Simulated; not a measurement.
# K4Ag2Bi2, PBE: a self-consistent calculation at fixed positions

Program: an electronic-structure code (development build), plane waves with its own PAW datasets. The cell is a known structure type with other elements put in, then strained and with its atoms displaced. It was generated, and needn't be a real material.

## Input

Lengths are in Å, energies in eV and positions fractional. Keys for the starting density, mixing and convergence are left out.

```yaml
crystal:
  lattice:
    - [5.42598, 4.075164, -0.227357]
    - [5.507775, -4.178173, -0.242298]
    - [0.282513, -0.011318, -5.973372]
  atoms:
    - { symbol: K, position: [0.685965, 0.95664, 0.77011] }
    - { symbol: K, position: [0.400282, 0.047123, 0.297538] }
    - { symbol: K, position: [0.011456, 0.690141, 0.291993] }
    - { symbol: K, position: [0.00417, 0.395156, 0.729277] }
    - { symbol: Ag, position: [0.465245, 0.528097, 0.033213] }
    - { symbol: Ag, position: [0.475228, 0.466345, 0.540745] }
    - { symbol: Bi, position: [0.234356, 0.76957, 0.7558] }
    - { symbol: Bi, position: [0.77051, 0.215222, 0.244265] }
kpoints:
  mp_grid: { grid: [3, 3, 3], shift: [0.0, 0.0, 0.0] }
magnetization:
  spin_polarized: false
scf:
  occupations: { method: fermi_dirac }
  lower_state_search: "off"
hamiltonian:
  pseudopotentials: { kind: paw }
  xc: pbe
basis:
  ecutwfc: 420
```

## Result

- Free energy: -46126.7062 eV per cell, -5765.8383 eV per atom (its zero depends on the PAW datasets)
- Energy extrapolated to zero smearing: -46126.7035 eV per cell
- Valence electrons: 104
- k-points at the start of the run: 14
- Spin: not polarised

Electrons near each atom are the smooth valence density's integral over a sphere (radii in Å: K 1.40, Ag 1.40, Bi 1.40). The spheres may overlap, only waves up to 11 Å⁻¹ are summed, and the values aren't ionic charges.

| Atom | Electrons |
|---|---|
| K 1 | 7.85 |
| K 2 | 7.88 |
| K 3 | 7.87 |
| K 4 | 7.85 |
| Ag 5 | 18.12 |
| Ag 6 | 18.09 |
| Bi 7 | 13.07 |
| Bi 8 | 12.96 |

Long-wave Fourier components of the smooth valence density, as the integral over the cell of the density times exp(-iG·r), in electrons:

| h k l | d, Å | Re | Im |
|---|---|---|---|
| 0 1 0 | 6.640 | -23.8 | 1.84 |
| 1 0 0 | 6.519 | -25.0 | -4.68 |
| 0 0 1 | 5.956 | -3.04 | 1.21 |
| 1 1 0 | 5.449 | 37.5 | 13.4 |
| 0 1 1 | 4.564 | -14.2 | 1.34 |
| 1 0 1 | 4.515 | 10.8 | 2.74 |
| 0 1 -1 | 4.314 | 13.8 | 9.73 |
| 1 0 -1 | 4.288 | -12.8 | -0.54 |
| 1 1 1 | 4.214 | 6.95 | -5.45 |
| 1 -1 0 | 4.126 | -3.53 | 5.83 |
| 1 1 -1 | 3.851 | 1.63 | -3.44 |
| 1 -1 -1 | 3.396 | 12.3 | 7.70 |
| 1 -1 1 | 3.388 | -11.1 | 9.83 |
| 1 2 0 | 3.348 | -33.6 | -0.39 |

This state isn't known to be the ground state.
